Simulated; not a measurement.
# BiKCs2, PBE: a self-consistent calculation at fixed positions

Program: an electronic-structure code (development build), plane waves with its own PAW datasets. The cell is a known structure type with other elements put in, at an estimated volume. It was generated, and needn't be a real material.

## Input

Lengths are in Å, energies in eV and positions fractional. Keys for the starting density, mixing and convergence are left out.

```yaml
crystal:
  lattice:
    - [4.761873, 0.0, 0.0]
    - [-2.380936, 4.123907, 0.0]
    - [-2.380936, 1.374632, 8.5718]
  atoms:
    - { symbol: Bi, position: [0.5, 0.5, 0.5] }
    - { symbol: K, position: [0.0, 0.0, 0.0] }
    - { symbol: Cs, position: [0.23852, 0.76148, 0.71556] }
    - { symbol: Cs, position: [0.76148, 0.23852, 0.28444] }
kpoints:
  mp_grid: { grid: [5, 5, 2], shift: [0.5, 0.5, 0.0] }
magnetization:
  spin_polarized: false
scf:
  occupations: { method: fermi_dirac }
  lower_state_search: "off"
hamiltonian:
  pseudopotentials: { kind: paw }
  xc: pbe
basis:
  ecutwfc: 420
```

## Result

- Free energy: -25273.9397 eV per cell, -6318.4849 eV per atom (its zero depends on the PAW datasets)
- Energy extrapolated to zero smearing: -25273.8678 eV per cell
- Valence electrons: 42
- k-points at the start of the run: 18
- Spin: not polarised

Electrons near each atom are the smooth valence density's integral over a sphere (radii in Å: Bi 1.40, K 1.40, Cs 1.40). The spheres may overlap, only waves up to 11 Å⁻¹ are summed, and the values aren't ionic charges.

| Atom | Electrons |
|---|---|
| Bi 1 | 13.03 |
| K 2 | 7.83 |
| Cs 3 | 6.75 |
| Cs 4 | 6.75 |

Long-wave Fourier components of the smooth valence density, as its integral over the cell times exp(-iG·r), in electrons:

| h k l | d, Å | Re | Im |
|---|---|---|---|
| 0 0 1 | 8.572 | -9.17 | 0.00 |
| 0 0 2 | 4.286 | 8.04 | 0.00 |
| 0 1 0 | 4.072 | -3.66 | 0.00 |
| 1 0 0 | 4.072 | -3.66 | 0.00 |
| 1 -1 -1 | 4.072 | -3.66 | 0.00 |
| 0 1 1 | 3.927 | 7.19 | 0.00 |
| 1 0 -1 | 3.927 | 7.19 | 0.00 |
| 1 -1 0 | 3.927 | 7.18 | 0.00 |
| 1 0 1 | 3.471 | 22.2 | 0.00 |
| 0 1 -1 | 3.471 | 22.2 | 0.00 |
| 1 -1 -2 | 3.471 | 22.2 | 0.00 |
| 0 1 2 | 3.217 | -0.86 | 0.00 |
| 1 0 -2 | 3.217 | -0.86 | 0.00 |
| 1 -1 1 | 3.217 | -0.86 | 0.00 |

This state isn't known to be the ground state.
